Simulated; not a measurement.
# S4Na2Cr2, r2SCAN: a self-consistent calculation at fixed positions

Program: an electronic-structure code (development build), plane waves with its own PAW datasets. The cell matches entry 1539842 of the Crystallography Open Database, at 0.965 times its volume per atom.

## Input

Lengths are in Å, energies in eV and positions fractional. Keys for the starting density, mixing and convergence are left out.

```yaml
crystal:
  lattice:
    - [0.0, 2.00249811, 12.89213522]
    - [-1.73421376, -1.00124906, 12.89213522]
    - [1.73421376, -1.00124906, 12.89213522]
  atoms:
    - { symbol: S, position: [0.132, 0.132, 0.132], spin: 0.0 }
    - { symbol: S, position: [0.632, 0.632, 0.632], spin: 0.0 }
    - { symbol: S, position: [0.368, 0.368, 0.368], spin: 0.0 }
    - { symbol: S, position: [0.868, 0.868, 0.868], spin: 0.0 }
    - { symbol: Na, position: [0.25, 0.25, 0.25], spin: 0.0 }
    - { symbol: Na, position: [0.75, 0.75, 0.75], spin: 0.0 }
    - { symbol: Cr, position: [0.0, 0.0, 0.0], spin: 3.0 }
    - { symbol: Cr, position: [0.5, 0.5, 0.5], spin: -3.0 }
kpoints:
  mp_grid: { grid: [6, 6, 6], shift: [0.0, 0.0, 0.0] }
magnetization:
  spin_polarized: true
scf:
  occupations: { method: fermi_dirac }
hamiltonian:
  pseudopotentials: { kind: paw }
  xc: r2scan
basis:
  ecutwfc: 500
```

## Result

- Free energy: -13375.8907 eV per cell, -1671.9863 eV per atom (its zero depends on the PAW datasets)
- Energy extrapolated to zero smearing: -13375.8906 eV per cell
- Valence electrons: 70
- k-points at the start of the run: 32
- Spin: collinear
- Total spin moment of the cell: about 0.0 μB

Electrons near each atom are the smooth valence density's integral over a sphere (radii in Å: S 1.32, Na 1.40, Cr 1.40). The spheres may overlap, only waves up to 11 Å⁻¹ are summed, and the values aren't ionic charges. The spin moments are the program's own, from other spheres that don't overlap.

| Atom | Electrons | Spin moment, μB |
|---|---|---|
| S 1 | 5.52 | 0.05 |
| S 2 | 5.52 | -0.05 |
| S 3 | 5.52 | -0.05 |
| S 4 | 5.52 | 0.05 |
| Na 5 | 8.39 | 0.00 |
| Na 6 | 8.39 | 0.00 |
| Cr 7 | 13.39 | 2.77 |
| Cr 8 | 13.39 | -2.77 |

Long-wave Fourier components of the smooth valence density, as its integral over the cell times exp(-iG·r), in electrons:

| h k l | d, Å | Re | Im |
|---|---|---|---|
| 2 2 2 | 6.446 | 14.1 | 0.00 |
| 4 4 4 | 3.223 | 22.7 | 0.00 |
| 0 1 1 | 2.968 | 4.37 | 0.00 |
| 1 0 1 | 2.968 | 4.37 | 0.00 |
| 1 1 0 | 2.968 | 4.37 | 0.00 |
| 2 1 1 | 2.869 | 21.4 | 0.00 |
| 1 1 2 | 2.869 | 21.4 | 0.00 |
| 1 2 1 | 2.869 | 21.4 | 0.00 |
| 2 3 3 | 2.551 | 36.1 | 0.00 |
| 3 3 2 | 2.551 | 36.1 | 0.00 |
| 3 2 3 | 2.551 | 36.1 | 0.00 |
| 4 3 3 | 2.372 | 1.07 | 0.00 |
| 3 4 3 | 2.372 | 1.07 | 0.00 |
| 3 3 4 | 2.372 | 1.07 | 0.00 |

This state isn't known to be the ground state.
